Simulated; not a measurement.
# ClZr2, a composed functional: a self-consistent calculation at fixed positions

Program: an electronic-structure code (development build), plane waves with its own PAW datasets. The cell is a crystal's, with a point defect. It was generated, and needn't be a real material.

## Input

Lengths are in Å, energies in eV and positions fractional. Keys for the starting density, mixing and convergence are left out.

```yaml
crystal:
  lattice:
    - [1.737146, 3.047602, 0.102966]
    - [-1.620426, 2.980214, 0.07665]
    - [0.029675, -1.73902, 8.942922]
  atoms:
    - { symbol: Cl, position: [0.336545, 0.351443, 0.108559] }
    - { symbol: Zr, position: [0.178904, 0.053207, 0.364588] }
    - { symbol: Zr, position: [0.809163, 0.941245, 0.628275] }
kpoints:
  mp_grid: { grid: [6, 6, 2], shift: [0.5, 0.5, 0.0] }
magnetization:
  spin_polarized: false
scf:
  occupations: { method: fermi_dirac }
  lower_state_search: "off"
hamiltonian:
  pseudopotentials: { kind: paw }
  xc:
    exchange: { pbe: { weight: 1.0, kappa: 0.493, mu: 0.2191 } }
    correlation: pbesol
basis:
  ecutwfc: 420
```

## Result

- Free energy: -9445.4742 eV per cell, -3148.4914 eV per atom (its zero depends on the PAW datasets)
- Energy extrapolated to zero smearing: -9445.4155 eV per cell
- Valence electrons: 31
- k-points at the start of the run: 36
- Spin: not polarised

Electrons near each atom are the smooth valence density's integral over a sphere (radii in Å: Cl 1.28, Zr 1.40). The spheres may overlap, only waves up to 11 Å⁻¹ are summed, and the values aren't ionic charges.

| Atom | Electrons |
|---|---|
| Cl 1 | 6.11 |
| Zr 2 | 9.86 |
| Zr 3 | 9.94 |

Long-wave Fourier components of the smooth valence density, as its integral over the cell times exp(-iG·r), in electrons:

| h k l | d, Å | Re | Im |
|---|---|---|---|
| 0 0 1 | 8.990 | -9.70 | -4.45 |
| 0 0 2 | 4.495 | 0.04 | -5.25 |
| 0 0 3 | 2.997 | 7.56 | -2.48 |
| 1 0 0 | 2.975 | 2.81 | -2.78 |
| 1 1 0 | 2.974 | -0.74 | 3.20 |
| 1 1 -1 | 2.970 | 4.98 | 1.84 |
| 1 0 -1 | 2.885 | 4.90 | -3.18 |
| 0 1 0 | 2.872 | 8.48 | -2.38 |
| 0 1 -1 | 2.810 | -4.02 | -3.13 |
| 1 0 1 | 2.768 | -12.9 | -1.68 |
| 1 1 1 | 2.696 | -6.91 | 2.16 |
| 1 1 -2 | 2.688 | -13.1 | -0.60 |
| 0 1 1 | 2.667 | -11.8 | -1.05 |
| 1 0 -2 | 2.564 | -7.05 | -1.63 |

This state isn't known to be the ground state.
